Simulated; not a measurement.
# K2GaBr6, LDA with spin-orbit coupling: a self-consistent calculation at fixed positions

Program: an electronic-structure code (development build), plane waves with its own PAW datasets. The cell is a known structure type with other elements put in, at an estimated volume. It was generated, and needn't be a real material.

## Input

Lengths are in Å, energies in eV and positions fractional. Keys for the starting density, mixing and convergence are left out.

```yaml
crystal:
  lattice:
    - [0.0, 5.148844, 5.148844]
    - [5.148844, 0.0, 5.148844]
    - [5.148844, 5.148844, 0.0]
  atoms:
    - { symbol: K, position: [0.25, 0.25, 0.25] }
    - { symbol: K, position: [0.75, 0.75, 0.75] }
    - { symbol: Ga, position: [0.0, 0.0, 0.0] }
    - { symbol: Br, position: [0.756, 0.244, 0.244] }
    - { symbol: Br, position: [0.244, 0.756, 0.244] }
    - { symbol: Br, position: [0.244, 0.756, 0.756] }
    - { symbol: Br, position: [0.756, 0.244, 0.756] }
    - { symbol: Br, position: [0.244, 0.244, 0.756] }
    - { symbol: Br, position: [0.756, 0.756, 0.244] }
kpoints:
  mp_grid: { grid: [3, 3, 3], shift: [0.0, 0.0, 0.0] }
magnetization:
  noncollinear: true
  spin_orbit: true
scf:
  occupations: { method: fermi_dirac }
hamiltonian:
  pseudopotentials: { kind: paw_fr }
  xc: lda
basis:
  ecutwfc: 420
```

## Result

- Free energy: -22874.3690 eV per cell, -2541.5966 eV per atom (its zero depends on the PAW datasets)
- Energy extrapolated to zero smearing: -22874.2727 eV per cell
- Valence electrons: 73
- k-points at the start of the run: 4
- Spin: spinor wavefunctions, with every site's spin moment under 0.01 μB

Electrons near each atom are the smooth valence density's integral over a sphere (radii in Å: K 1.40, Ga 1.40, Br 1.40). The spheres may overlap, only waves up to 11 Å⁻¹ are summed, and the values aren't ionic charges.

| Atom | Electrons |
|---|---|
| K 1 | 7.76 |
| K 2 | 7.76 |
| Ga 3 | 12.09 |
| Br 4 | 6.03 |
| Br 5 | 6.03 |
| Br 6 | 6.03 |
| Br 7 | 6.03 |
| Br 8 | 6.03 |
| Br 9 | 6.03 |

Long-wave Fourier components of the smooth valence density, as its integral over the cell times exp(-iG·r), in electrons:

| h k l | d, Å | Re | Im |
|---|---|---|---|
| 0 0 1 | 5.945 | 12.8 | 0.00 |
| 0 1 0 | 5.945 | 12.8 | 0.00 |
| 1 0 0 | 5.945 | 12.8 | 0.00 |
| 1 1 1 | 5.945 | 12.8 | 0.00 |
| 0 1 1 | 5.149 | 7.51 | 0.00 |
| 1 0 1 | 5.149 | 7.51 | 0.00 |
| 1 1 0 | 5.149 | 7.51 | 0.00 |
| 0 1 -1 | 3.641 | 13.8 | 0.00 |
| 1 0 -1 | 3.641 | 13.8 | 0.00 |
| 1 1 2 | 3.641 | 13.8 | 0.00 |
| 1 2 1 | 3.641 | 13.8 | 0.00 |
| 1 -1 0 | 3.641 | 13.8 | 0.00 |
| 2 1 1 | 3.641 | 13.8 | 0.00 |
| 0 1 2 | 3.105 | 8.92 | 0.00 |

This state isn't known to be the ground state.
